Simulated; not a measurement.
# NCs, PBE: a self-consistent calculation at fixed positions

Program: an electronic-structure code (development build), plane waves with its own PAW datasets. The cell is a known structure type with other elements put in, then strained and with its atoms displaced. It was generated, and needn't be a real material.

## Input

Lengths are in Å, energies in eV and positions fractional. Keys for the starting density, mixing and convergence are left out.

```yaml
crystal:
  lattice:
    - [0.041037, 3.039253, 3.010575]
    - [2.913728, 0.095212, 2.956401]
    - [2.948418, 3.019769, 0.060521]
  atoms:
    - { symbol: "N", position: [0.058684, 0.974376, 0.963688] }
    - { symbol: Cs, position: [0.496467, 0.437933, 0.539217] }
kpoints:
  mp_grid: { grid: [5, 5, 5], shift: [0.5, 0.0, 0.5] }
magnetization:
  spin_polarized: false
scf:
  occupations: { method: gaussian, width: 0.0673 }
  lower_state_search: "off"
hamiltonian:
  pseudopotentials: { kind: paw }
  xc: pbe
basis:
  ecutwfc: 420
```

## Result

- Free energy: -6051.0685 eV per cell, -3025.5343 eV per atom (its zero depends on the PAW datasets)
- Energy extrapolated to zero smearing: -6051.0621 eV per cell
- Valence electrons: 14
- k-points at the start of the run: 63
- Spin: not polarised

Electrons near each atom are the smooth valence density's integral over a sphere (radii in Å: N 1.02, Cs 1.40). The spheres may overlap, only waves up to 11 Å⁻¹ are summed, and the values aren't ionic charges.

| Atom | Electrons |
|---|---|
| N 1 | 4.35 |
| Cs 2 | 6.69 |

Long-wave Fourier components of the smooth valence density, as its integral over the cell times exp(-iG·r), in electrons:

| h k l | d, Å | Re | Im |
|---|---|---|---|
| 1 1 1 | 3.479 | -0.04 | -0.56 |
| 1 0 0 | 3.415 | -0.29 | -1.41 |
| 0 0 1 | 3.387 | 0.00 | 1.72 |
| 0 1 0 | 3.334 | 0.26 | -0.78 |
| 1 0 1 | 2.979 | 6.14 | -1.12 |
| 1 1 0 | 2.952 | 5.91 | 0.45 |
| 0 1 1 | 2.910 | 5.80 | 1.65 |
| 2 1 1 | 2.139 | 2.95 | -0.58 |
| 1 1 2 | 2.109 | 2.89 | 0.45 |
| 1 2 1 | 2.074 | 2.71 | 0.78 |
| 1 0 -1 | 2.071 | 2.44 | -0.98 |
| 0 1 -1 | 2.058 | 2.60 | 0.28 |
| 1 -1 0 | 2.056 | 2.40 | -1.28 |
| 2 1 2 | 1.824 | 1.34 | -0.17 |

This state isn't known to be the ground state.
